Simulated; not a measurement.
# Hf6Si6Ni4, PBE: a self-consistent calculation at fixed positions

Program: an electronic-structure code (development build), plane waves with its own PAW datasets. The cell is strained, with displaced atoms. It was generated, and needn't be a real material.

## Input

Lengths are in Å, energies in eV and positions fractional. Keys for the starting density, mixing and convergence are left out.

```yaml
crystal:
  lattice:
    - [3.790461, 0.002171, 0.000395]
    - [1.892436, -4.879113, -0.002373]
    - [-0.001339, -0.006778, -12.868708]
  atoms:
    - { symbol: Hf, position: [0.112495, 0.738048, 0.757222] }
    - { symbol: Hf, position: [0.868654, 0.267359, 0.248326] }
    - { symbol: Si, position: [0.814973, 0.335817, 0.746289] }
    - { symbol: Si, position: [0.172703, 0.67462, 0.248807] }
    - { symbol: Si, position: [0.096262, 0.784106, 0.968859] }
    - { symbol: Si, position: [0.89428, 0.238915, 0.458471] }
    - { symbol: Si, position: [0.891327, 0.215913, 0.03942] }
    - { symbol: Si, position: [0.109093, 0.782149, 0.526474] }
    - { symbol: Ni, position: [0.729911, 0.567707, 0.909336] }
    - { symbol: Ni, position: [0.301256, 0.424543, 0.414039] }
    - { symbol: Ni, position: [0.301369, 0.425131, 0.079361] }
    - { symbol: Ni, position: [0.704657, 0.587723, 0.580891] }
    - { symbol: Hf, position: [0.420736, 0.156967, 0.881414] }
    - { symbol: Hf, position: [0.573926, 0.852649, 0.380719] }
    - { symbol: Hf, position: [0.576264, 0.843465, 0.112225] }
    - { symbol: Hf, position: [0.430685, 0.145109, 0.619038] }
kpoints:
  mp_grid: { grid: [5, 4, 2], shift: [0.5, 0.5, 0.5] }
magnetization:
  spin_polarized: false
scf:
  occupations: { method: fermi_dirac }
  lower_state_search: "off"
hamiltonian:
  pseudopotentials: { kind: paw }
  xc: pbe
basis:
  ecutwfc: 420
```

## Result

- Free energy: -121515.0779 eV per cell, -7594.6924 eV per atom (its zero depends on the PAW datasets)
- Energy extrapolated to zero smearing: -121514.9558 eV per cell
- Valence electrons: 252
- k-points at the start of the run: 20
- Spin: not polarised

Electrons near each atom are the smooth valence density's integral over a sphere (radii in Å: Hf 1.40, Si 1.40, Ni 1.38). The spheres may overlap, only waves up to 11 Å⁻¹ are summed, and the values aren't ionic charges.

| Atom | Electrons |
|---|---|
| Hf 1 | 24.02 |
| Hf 2 | 24.02 |
| Si 3 | 3.80 |
| Si 4 | 3.75 |
| Si 5 | 4.12 |
| Si 6 | 4.09 |
| Si 7 | 4.12 |
| Si 8 | 4.04 |
| Ni 9 | 18.17 |
| Ni 10 | 18.31 |
| Ni 11 | 18.26 |
| Ni 12 | 18.18 |
| Hf 13 | 24.10 |
| Hf 14 | 24.13 |
| Hf 15 | 24.15 |
| Hf 16 | 24.05 |

Long-wave Fourier components of the smooth valence density, as the integral over the cell of the density times exp(-iG·r), in electrons:

| h k l | d, Å | Re | Im |
|---|---|---|---|
| 0 0 1 | 12.869 | 1.95 | 0.76 |
| 0 0 2 | 6.434 | 0.05 | 3.61 |
| 0 1 0 | 4.880 | -10.7 | 0.69 |
| 0 1 1 | 4.565 | -10.1 | 0.03 |
| 0 1 -1 | 4.561 | 6.66 | -1.40 |
| 0 0 3 | 4.290 | -1.96 | -2.09 |
| 0 1 2 | 3.890 | -14.6 | -1.11 |
| 0 1 -2 | 3.886 | -15.4 | 3.67 |
| 1 0 0 | 3.535 | -49.5 | 2.77 |
| 1 1 0 | 3.532 | -49.8 | 1.75 |
| 1 0 -1 | 3.409 | -16.1 | -3.34 |
| 1 0 1 | 3.408 | 21.6 | 1.32 |
| 1 1 1 | 3.406 | -22.5 | -2.82 |
| 1 1 -1 | 3.406 | 23.1 | 4.96 |

This state isn't known to be the ground state. Spin polarisation was switched off, and a magnetic state may lie much lower.
